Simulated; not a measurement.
# SeCs2Cl6, a composed functional: a self-consistent calculation at fixed positions

Program: an electronic-structure code (development build), plane waves with its own PAW datasets. The cell matches entry 1010187 of the Crystallography Open Database, at 0.992 times its volume per atom.

## Input

Lengths are in Å, energies in eV and positions fractional. Keys for the starting density, mixing and convergence are left out.

```yaml
crystal:
  lattice:
    - [0.0, 5.11572, 5.11572]
    - [5.11572, 0.0, 5.11572]
    - [5.11572, 5.11572, 0.0]
  atoms:
    - { symbol: Se, position: [0.0, 0.0, 0.0] }
    - { symbol: Cs, position: [0.25, 0.25, 0.25] }
    - { symbol: Cs, position: [0.75, 0.75, 0.75] }
    - { symbol: Cl, position: [0.765, 0.235, 0.235] }
    - { symbol: Cl, position: [0.235, 0.765, 0.235] }
    - { symbol: Cl, position: [0.235, 0.765, 0.765] }
    - { symbol: Cl, position: [0.765, 0.235, 0.765] }
    - { symbol: Cl, position: [0.235, 0.235, 0.765] }
    - { symbol: Cl, position: [0.765, 0.765, 0.235] }
kpoints:
  mp_grid: { grid: [2, 2, 2], shift: [0, 0, 0] }
magnetization:
  spin_polarized: false
scf:
  occupations: { method: fermi_dirac }
hamiltonian:
  pseudopotentials: { kind: paw }
  xc:
    exchange: pbe
    correlation: pbe
    exx: { coeff: 0.197, omega: 0.147 }
basis:
  ecutwfc: 420
```

## Result

The hybrid ran on the mesh above. Its free energy and density were then corrected to a 3×3×3 mesh, by adding the change that a PBE run showed between the two meshes.

- Free energy: -23309.8921 eV per cell, -2589.9880 eV per atom (its zero depends on the PAW datasets)
- Valence electrons: 76
- k-points at the start of the run: 3
- Spin: not polarised

Electrons near each atom are the smooth valence density's integral over a sphere (radii in Å: Se 1.40, Cs 1.40, Cl 1.28). The spheres may overlap, only waves up to 11 Å⁻¹ are summed, and the values aren't ionic charges.

| Atom | Electrons |
|---|---|
| Se 1 | 14.80 |
| Cs 2 | 6.70 |
| Cs 3 | 6.70 |
| Cl 4 | 6.20 |
| Cl 5 | 6.20 |
| Cl 6 | 6.20 |
| Cl 7 | 6.20 |
| Cl 8 | 6.20 |
| Cl 9 | 6.20 |

Long-wave Fourier components of the smooth valence density, as its integral over the cell times exp(-iG·r), in electrons:

| h k l | d, Å | Re | Im |
|---|---|---|---|
| 0 1 0 | 5.907 | 17.3 | 0.00 |
| 1 0 0 | 5.907 | 17.3 | 0.00 |
| 1 1 1 | 5.907 | 17.3 | 0.00 |
| 0 0 1 | 5.907 | 17.3 | 0.00 |
| 0 1 1 | 5.116 | 12.9 | 0.00 |
| 1 0 1 | 5.116 | 12.9 | 0.00 |
| 1 1 0 | 5.116 | 12.9 | 0.00 |
| 0 1 -1 | 3.617 | 11.4 | 0.00 |
| 1 0 -1 | 3.617 | 11.4 | 0.00 |
| 1 1 2 | 3.617 | 11.4 | 0.00 |
| 1 2 1 | 3.617 | 11.4 | 0.00 |
| 1 -1 0 | 3.617 | 11.4 | 0.00 |
| 2 1 1 | 3.617 | 11.4 | 0.00 |
| 0 1 2 | 3.085 | 10.1 | 0.00 |

This state isn't known to be the ground state.
